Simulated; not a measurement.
# WSb2, HSE06: a self-consistent calculation at fixed positions

Program: an electronic-structure code (development build), plane waves with its own PAW datasets. The cell is a known structure type with other elements put in, at an estimated volume. It was generated, and needn't be a real material.

## Input

Lengths are in Å, energies in eV and positions fractional. Keys for the starting density, mixing and convergence are left out.

```yaml
crystal:
  lattice:
    - [3.55663476, 0.0, 0.0]
    - [-1.77831738, 3.08013785, 0.0]
    - [-1.77831738, 1.02671228, 6.48784742]
  atoms:
    - { symbol: W, position: [0.3333, 0.6667, 0.0], spin: 1.0 }
    - { symbol: Sb, position: [0.5763, 0.4237, 0.729], spin: 0.0 }
    - { symbol: Sb, position: [0.7547, 0.2453, 0.264], spin: 0.0 }
kpoints:
  mp_grid: { grid: [4, 4, 2], shift: [0, 0, 0] }
magnetization:
  spin_polarized: true
scf:
  occupations: { method: fermi_dirac }
hamiltonian:
  pseudopotentials: { kind: paw }
  xc: hse06
basis:
  ecutwfc: 420
```

## Result

The hybrid ran on the mesh above. Its free energy and density were then corrected to a 6×6×3 mesh, by adding the change that a PBE run showed between the two meshes.

- Free energy: -23361.4366 eV per cell, -7787.1455 eV per atom (its zero depends on the PAW datasets)
- Valence electrons: 44
- k-points at the start of the run: 14
- Spin: collinear, with every site's spin moment under 0.01 μB

Electrons near each atom are the smooth valence density's integral over a sphere (radii in Å: W 1.40, Sb 1.40). The spheres may overlap, only waves up to 11 Å⁻¹ are summed, and the values aren't ionic charges.

| Atom | Electrons |
|---|---|
| W 1 | 12.52 |
| Sb 2 | 13.21 |
| Sb 3 | 13.24 |

Long-wave Fourier components of the smooth valence density, as its integral over the cell times exp(-iG·r), in electrons:

| h k l | d, Å | Re | Im |
|---|---|---|---|
| 0 0 1 | 6.488 | 9.15 | -0.06 |
| 0 0 2 | 3.244 | -10.5 | -0.83 |
| 0 1 0 | 3.042 | -11.4 | -6.63 |
| 1 0 0 | 3.042 | -11.4 | 6.63 |
| 1 -1 -1 | 3.042 | -11.4 | -6.63 |
| 0 1 1 | 2.937 | -7.25 | -0.40 |
| 1 0 -1 | 2.937 | -7.25 | 0.40 |
| 1 -1 0 | 2.937 | -7.25 | -0.39 |
| 0 1 -1 | 2.603 | 2.09 | 13.5 |
| 1 0 1 | 2.603 | 2.09 | -13.5 |
| 1 -1 -2 | 2.603 | 2.08 | 13.5 |
| 0 1 2 | 2.415 | 3.71 | 16.7 |
| 1 0 -2 | 2.415 | 3.71 | -16.7 |
| 1 -1 1 | 2.415 | 3.71 | 16.7 |

This state isn't known to be the ground state.
